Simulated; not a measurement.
# Sb2Ru2, PBE: a self-consistent calculation at fixed positions

Program: an electronic-structure code (development build), plane waves with its own PAW datasets. The cell is a known structure type with other elements put in, at an estimated volume. It was generated, and needn't be a real material.

## Input

Lengths are in Å, energies in eV and positions fractional. Keys for the starting density, mixing and convergence are left out.

```yaml
crystal:
  lattice:
    - [-3.975089, 0.0, 0.0]
    - [0.0, -4.666408, 0.0]
    - [0.0, 2.333204, 5.487351]
  atoms:
    - { symbol: Sb, position: [0.75, 0.07, 0.14] }
    - { symbol: Sb, position: [0.25, 0.93, 0.86] }
    - { symbol: Ru, position: [0.75, 0.36, 0.72] }
    - { symbol: Ru, position: [0.25, 0.64, 0.28] }
kpoints:
  mp_grid: { grid: [5, 4, 4], shift: [0.5, 0.0, 0.5] }
magnetization:
  spin_polarized: false
scf:
  occupations: { method: fermi_dirac, width: 0.1473 }
  lower_state_search: "off"
hamiltonian:
  pseudopotentials: { kind: paw }
  xc: pbe
basis:
  ecutwfc: 420
```

## Result

- Free energy: -24719.3195 eV per cell, -6179.8299 eV per atom (its zero depends on the PAW datasets)
- Energy extrapolated to zero smearing: -24719.0314 eV per cell
- Valence electrons: 62
- k-points at the start of the run: 18
- Spin: not polarised

Electrons near each atom are the smooth valence density's integral over a sphere (radii in Å: Sb 1.40, Ru 1.40). The spheres may overlap, only waves up to 11 Å⁻¹ are summed, and the values aren't ionic charges.

| Atom | Electrons |
|---|---|
| Sb 1 | 13.24 |
| Sb 2 | 13.24 |
| Ru 3 | 14.61 |
| Ru 4 | 14.61 |

Long-wave Fourier components of the smooth valence density, as its integral over the cell times exp(-iG·r), in electrons:

| h k l | d, Å | Re | Im |
|---|---|---|---|
| 0 0 1 | 5.487 | 10.7 | 0.00 |
| 0 1 0 | 4.294 | 4.50 | 0.00 |
| 0 1 -1 | 4.294 | 4.50 | 0.00 |
| 1 0 1 | 3.219 | -5.74 | 0.00 |
| 1 0 -1 | 3.219 | 5.74 | 0.00 |
| 1 1 0 | 2.917 | 21.8 | 0.00 |
| 1 1 -1 | 2.917 | -21.8 | 0.00 |
| 1 -1 0 | 2.917 | -21.8 | 0.00 |
| 1 -1 1 | 2.917 | 21.8 | 0.00 |
| 0 1 1 | 2.879 | 20.5 | 0.00 |
| 0 1 -2 | 2.879 | 20.5 | 0.00 |
| 0 0 2 | 2.744 | -19.5 | 0.00 |
| 0 2 -1 | 2.333 | 28.6 | 0.00 |
| 1 1 1 | 2.332 | 20.6 | 0.00 |

This state isn't known to be the ground state.
